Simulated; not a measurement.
# Hg2Mn4O8, r2SCAN: a self-consistent calculation at fixed positions

Program: an electronic-structure code (development build), plane waves with its own PAW datasets. The cell is a known structure type with other elements put in, then strained and with its atoms displaced. It was generated, and needn't be a real material.

## Input

Lengths are in Å, energies in eV and positions fractional. Keys for the starting density, mixing and convergence are left out.

```yaml
crystal:
  lattice:
    - [-0.030939, 6.119833, 0.037978]
    - [6.194133, -0.030939, -0.065953]
    - [3.134824, 3.013797, -4.839636]
  atoms:
    - { symbol: Hg, position: [0.030288, 0.007476, 0.962061] }
    - { symbol: Hg, position: [0.800118, 0.23019, 0.472685] }
    - { symbol: Mn, position: [0.932047, 0.674366, 0.708259] }
    - { symbol: Mn, position: [0.3688, 0.614548, 0.230711] }
    - { symbol: Mn, position: [0.326556, 0.571052, 0.820066] }
    - { symbol: Mn, position: [0.474019, 0.102821, 0.226121] }
    - { symbol: O, position: [0.60863, 0.476664, 0.169257] }
    - { symbol: O, position: [0.117972, 0.434141, 0.721421] }
    - { symbol: O, position: [0.153592, 0.42683, 0.241641] }
    - { symbol: O, position: [0.083517, 0.838254, 0.766047] }
    - { symbol: O, position: [0.158377, 0.896484, 0.258733] }
    - { symbol: O, position: [0.644816, 0.38444, 0.741166] }
    - { symbol: O, position: [0.611928, 0.863664, 0.216632] }
    - { symbol: O, position: [0.640947, 0.863067, 0.723227] }
kpoints:
  mp_grid: { grid: [4, 4, 4], shift: [0.5, 0.5, 0.5] }
magnetization:
  spin_polarized: false
scf:
  occupations: { method: gaussian, width: 0.0432 }
  lower_state_search: "off"
hamiltonian:
  pseudopotentials: { kind: paw }
  xc: r2scan
basis:
  ecutwfc: 500
```

## Result

- Free energy: -47803.7109 eV per cell, -3414.5508 eV per atom (its zero depends on the PAW datasets)
- Energy extrapolated to zero smearing: -47803.7007 eV per cell
- Valence electrons: 148
- k-points at the start of the run: 32
- Spin: not polarised

Electrons near each atom are the smooth valence density's integral over a sphere (radii in Å: Hg 1.40, Mn 1.40, O 0.95). The spheres may overlap, only waves up to 11 Å⁻¹ are summed, and the values aren't ionic charges.

| Atom | Electrons |
|---|---|
| Hg 1 | 18.77 |
| Hg 2 | 19.02 |
| Mn 3 | 15.47 |
| Mn 4 | 15.72 |
| Mn 5 | 14.24 |
| Mn 6 | 14.63 |
| O 7 | 5.69 |
| O 8 | 5.66 |
| O 9 | 5.85 |
| O 10 | 5.84 |
| O 11 | 5.57 |
| O 12 | 5.51 |
| O 13 | 5.71 |
| O 14 | 5.66 |

Long-wave Fourier components of the smooth valence density, as its integral over the cell times exp(-iG·r), in electrons:

| h k l | d, Å | Re | Im |
|---|---|---|---|
| 0 1 1 | 5.264 | -7.03 | 1.25 |
| 1 0 0 | 5.197 | 5.40 | -4.78 |
| 0 1 0 | 5.161 | -3.20 | 7.56 |
| 1 0 1 | 5.139 | -7.74 | 9.04 |
| 0 0 1 | 4.824 | 7.43 | 0.37 |
| 1 -1 0 | 4.374 | -5.97 | 8.58 |
| 1 1 1 | 4.332 | -3.75 | -0.13 |
| 1 -1 -1 | 3.280 | 18.5 | -11.0 |
| 1 1 2 | 3.233 | 26.3 | 1.85 |
| 1 1 0 | 3.213 | 26.4 | 14.1 |
| 1 -1 1 | 3.202 | 32.1 | 7.23 |
| 0 2 1 | 3.096 | 23.3 | -7.18 |
| 2 0 1 | 3.060 | 20.7 | -10.9 |
| 0 1 2 | 2.880 | 28.6 | -23.1 |

This state isn't known to be the ground state.
